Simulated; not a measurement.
# Ti2Fe4O8, PBE +U: a self-consistent calculation at fixed positions

Program: an electronic-structure code (development build), plane waves with its own PAW datasets. The cell matches entry 9005222 of the Crystallography Open Database, at 0.999 times its volume per atom.

## Input

Lengths are in Å, energies in eV and positions fractional. Keys for the starting density, mixing and convergence are left out.

```yaml
crystal:
  lattice:
    - [0.0, 4.27059097, 4.27059097]
    - [4.27059097, 0.0, 4.27059097]
    - [4.27059097, 4.27059097, 0.0]
  atoms:
    - { symbol: Ti, position: [0.125, 0.125, 0.125], spin: 1.0 }
    - { symbol: Ti, position: [0.875, 0.875, 0.875], spin: 1.0 }
    - { symbol: Fe, position: [0.5, 0.5, 0.5], spin: 4.0 }
    - { symbol: Fe, position: [0.0, 0.5, 0.5], spin: 4.0 }
    - { symbol: Fe, position: [0.5, 0.5, 0.0], spin: 4.0 }
    - { symbol: Fe, position: [0.5, 0.0, 0.5], spin: 4.0 }
    - { symbol: O, position: [0.2602, 0.2602, 0.2602] }
    - { symbol: O, position: [0.2806, 0.7398, 0.7398] }
    - { symbol: O, position: [0.2602, 0.2602, 0.7194] }
    - { symbol: O, position: [0.7398, 0.2806, 0.7398] }
    - { symbol: O, position: [0.7194, 0.2602, 0.2602] }
    - { symbol: O, position: [0.7398, 0.7398, 0.7398] }
    - { symbol: O, position: [0.2602, 0.7194, 0.2602] }
    - { symbol: O, position: [0.7398, 0.7398, 0.2806] }
kpoints:
  mp_grid: { grid: [4, 4, 4], shift: [0.0, 0.0, 0.0] }
magnetization:
  spin_polarized: true
scf:
  occupations: { method: fermi_dirac }
hamiltonian:
  pseudopotentials: { kind: paw }
  xc: pbe
  hubbard:
    projectors: all-electron-ortho-atomic
    sites:
      - { species: Fe, l: d, u_eff: 1.23 }
      - { species: Ti, l: d, u_eff: 1.94 }
basis:
  ecutwfc: 420
```

## Result

- Free energy: -27459.0709 eV per cell, -1961.3622 eV per atom (its zero depends on the PAW datasets)
- Energy extrapolated to zero smearing: -27459.0237 eV per cell
- Valence electrons: 136
- k-points at the start of the run: 36 (the crystal's symmetry wasn't imposed)
- Spin: collinear
- Total spin moment of the cell: about 16.1 μB

Electrons near each atom are the smooth valence density's integral over a sphere (radii in Å: Ti 1.40, Fe 1.40, O 0.95). The spheres may overlap, only waves up to 11 Å⁻¹ are summed, and the values aren't ionic charges. The spin moments are the program's own, from other spheres that don't overlap.

| Atom | Electrons | Spin moment, μB |
|---|---|---|
| Ti 1 | 11.16 | 0.21 |
| Ti 2 | 11.16 | 0.21 |
| Fe 3 | 15.81 | 3.33 |
| Fe 4 | 15.82 | 3.31 |
| Fe 5 | 15.82 | 3.31 |
| Fe 6 | 15.81 | 3.31 |
| O 7 | 5.73 | 0.10 |
| O 8 | 5.72 | 0.10 |
| O 9 | 5.72 | 0.10 |
| O 10 | 5.72 | 0.10 |
| O 11 | 5.72 | 0.10 |
| O 12 | 5.73 | 0.10 |
| O 13 | 5.72 | 0.10 |
| O 14 | 5.72 | 0.10 |

Long-wave Fourier components of the smooth valence density, as its integral over the cell times exp(-iG·r), in electrons:

| h k l | d, Å | Re | Im |
|---|---|---|---|
| 0 0 1 | 4.931 | -18.3 | 0.00 |
| 0 1 0 | 4.931 | -18.3 | 0.00 |
| 1 0 0 | 4.931 | -18.3 | 0.00 |
| 1 1 1 | 4.931 | 18.3 | 0.00 |
| 1 0 1 | 4.271 | 0.03 | 0.00 |
| 0 1 -1 | 3.020 | 14.9 | 0.00 |
| 1 0 -1 | 3.020 | 14.9 | 0.00 |
| 1 1 2 | 3.020 | -15.0 | 0.00 |
| 1 2 1 | 3.020 | -15.0 | 0.00 |
| 1 -1 0 | 3.020 | 14.9 | 0.00 |
| 2 1 1 | 3.020 | -15.0 | 0.00 |
| 0 1 2 | 2.575 | -28.6 | 0.00 |
| 0 2 1 | 2.575 | -28.6 | 0.00 |
| 1 0 2 | 2.575 | -28.6 | 0.00 |

This state isn't known to be the ground state.
